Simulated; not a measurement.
# Cu4Si2Mg2S8, revPBE: a self-consistent calculation at fixed positions

Program: an electronic-structure code (development build), plane waves with its own PAW datasets. The cell is a known structure type with other elements put in, then strained and with its atoms displaced. It was generated, and needn't be a real material.

## Input

Lengths are in Å, energies in eV and positions fractional. Keys for the starting density, mixing and convergence are left out.

```yaml
crystal:
  lattice:
    - [7.709665, -0.064553, 0.235723]
    - [-0.055036, 6.471827, 0.104784]
    - [0.192586, 0.100413, 5.912126]
  atoms:
    - { symbol: Cu, position: [0.236494, 0.191406, 0.502322] }
    - { symbol: Cu, position: [0.253667, 0.809745, 0.000156] }
    - { symbol: Cu, position: [0.740333, 0.183965, 0.478302] }
    - { symbol: Cu, position: [0.773832, 0.831058, 0.968704] }
    - { symbol: Si, position: [0.996121, 0.323693, 0.999741] }
    - { symbol: Si, position: [0.506869, 0.65155, 0.496758] }
    - { symbol: Mg, position: [0.010903, 0.660757, 0.511659] }
    - { symbol: Mg, position: [0.502043, 0.355051, 0.996931] }
    - { symbol: S, position: [0.217032, 0.163775, 0.123486] }
    - { symbol: S, position: [0.279229, 0.859895, 0.615528] }
    - { symbol: S, position: [0.757143, 0.171731, 0.137512] }
    - { symbol: S, position: [0.732873, 0.851977, 0.624673] }
    - { symbol: S, position: [0.996535, 0.326647, 0.676284] }
    - { symbol: S, position: [0.492244, 0.678874, 0.166705] }
    - { symbol: S, position: [0.998568, 0.650355, 0.097486] }
    - { symbol: S, position: [0.505008, 0.368417, 0.616191] }
kpoints:
  mp_grid: { grid: [3, 3, 3], shift: [0.0, 0.5, 0.0] }
magnetization:
  spin_polarized: false
scf:
  occupations: { method: gaussian, width: 0.0224 }
  lower_state_search: "off"
hamiltonian:
  pseudopotentials: { kind: paw }
  xc: revpbe
basis:
  ecutwfc: 420
```

## Result

- Free energy: -38888.1251 eV per cell, -2430.5078 eV per atom (its zero depends on the PAW datasets)
- Energy extrapolated to zero smearing: -38888.1251 eV per cell
- Valence electrons: 152
- k-points at the start of the run: 14
- Spin: not polarised

Electrons near each atom are the smooth valence density's integral over a sphere (radii in Å: Cu 1.40, Si 1.40, Mg 1.40, S 1.32). The spheres may overlap, only waves up to 11 Å⁻¹ are summed, and the values aren't ionic charges.

| Atom | Electrons |
|---|---|
| Cu 1 | 18.74 |
| Cu 2 | 18.75 |
| Cu 3 | 18.97 |
| Cu 4 | 18.82 |
| Si 5 | 4.28 |
| Si 6 | 4.27 |
| Mg 7 | 9.06 |
| Mg 8 | 9.20 |
| S 9 | 5.53 |
| S 10 | 5.49 |
| S 11 | 5.74 |
| S 12 | 5.61 |
| S 13 | 5.79 |
| S 14 | 5.71 |
| S 15 | 5.59 |
| S 16 | 5.76 |

Long-wave Fourier components of the smooth valence density, as its integral over the cell times exp(-iG·r), in electrons:

| h k l | d, Å | Re | Im |
|---|---|---|---|
| 1 0 0 | 7.697 | 2.53 | -0.24 |
| 0 1 0 | 6.468 | 15.8 | -0.80 |
| 0 0 1 | 5.901 | 0.04 | 2.18 |
| 1 -1 0 | 4.998 | 0.47 | -5.53 |
| 1 1 0 | 4.907 | 3.99 | 10.6 |
| 1 0 1 | 4.834 | -6.82 | 1.75 |
| 1 0 -1 | 4.546 | -5.23 | -1.79 |
| 0 1 1 | 4.435 | -4.15 | 42.4 |
| 0 1 -1 | 4.287 | 4.33 | 41.7 |
| 1 1 1 | 3.902 | 6.75 | -3.61 |
| 2 0 0 | 3.849 | -43.5 | -0.77 |
| 1 -1 1 | 3.842 | 6.00 | 3.64 |
| 1 -1 -1 | 3.786 | 4.99 | -5.60 |
| 1 1 -1 | 3.656 | 9.48 | 8.65 |

This state isn't known to be the ground state.
